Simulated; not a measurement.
# TlBiSe2, r2SCAN0: a self-consistent calculation at fixed positions

Program: an electronic-structure code (development build), plane waves with its own PAW datasets. The cell is a known structure type with other elements put in, at an estimated volume. It was generated, and needn't be a real material.

## Input

Lengths are in Å, energies in eV and positions fractional. Keys for the starting density, mixing and convergence are left out.

```yaml
crystal:
  lattice:
    - [1.283048, -4.132072, 0.0]
    - [0.0, 2.265227, -3.686326]
    - [6.012205, 4.132072, 0.0]
  atoms:
    - { symbol: Tl, position: [0.0, 0.0, 0.0] }
    - { symbol: Bi, position: [0.5, 0.5, 0.5] }
    - { symbol: Se, position: [0.26, 0.74, 0.78] }
    - { symbol: Se, position: [0.74, 0.26, 0.22] }
kpoints:
  mp_grid: { grid: [3, 3, 2], shift: [0, 0, 0] }
magnetization:
  spin_polarized: false
scf:
  occupations: { method: fermi_dirac }
hamiltonian:
  pseudopotentials: { kind: paw }
  xc: r2scan0
basis:
  ecutwfc: 500
```

## Result

The hybrid ran on the mesh above. Its free energy and density were then corrected to a 5×5×3 mesh, by adding the change that an r2SCAN run showed between the two meshes.

- Free energy: -34820.1118 eV per cell, -8705.0280 eV per atom (its zero depends on the PAW datasets)
- Valence electrons: 60
- k-points at the start of the run: 8
- Spin: not polarised

Electrons near each atom are the smooth valence density's integral over a sphere (radii in Å: Tl 1.40, Bi 1.40, Se 1.40). The spheres may overlap, only waves up to 11 Å⁻¹ are summed, and the values aren't ionic charges.

| Atom | Electrons |
|---|---|
| Tl 1 | 11.27 |
| Bi 2 | 12.54 |
| Se 3 | 14.95 |
| Se 4 | 14.95 |

Long-wave Fourier components of the smooth valence density, as its integral over the cell times exp(-iG·r), in electrons:

| h k l | d, Å | Re | Im |
|---|---|---|---|
| 0 0 1 | 6.854 | 3.93 | 0.00 |
| 1 0 0 | 3.686 | -2.58 | 0.00 |
| 1 -1 -1 | 3.686 | -2.59 | 0.00 |
| 0 1 0 | 3.686 | -2.58 | 0.00 |
| 1 0 -1 | 3.521 | -6.62 | 0.00 |
| 1 -1 0 | 3.521 | -6.62 | 0.00 |
| 0 1 1 | 3.521 | -6.62 | 0.00 |
| 0 0 2 | 3.427 | -5.21 | 0.00 |
| 0 1 -1 | 3.028 | 36.1 | 0.00 |
| 1 0 1 | 3.028 | 36.1 | 0.00 |
| 1 -1 -2 | 3.028 | 36.1 | 0.00 |
| 1 0 -2 | 2.770 | -7.12 | 0.00 |
| 0 1 2 | 2.770 | -7.12 | 0.00 |
| 1 -1 1 | 2.770 | -7.12 | 0.00 |

This state isn't known to be the ground state.
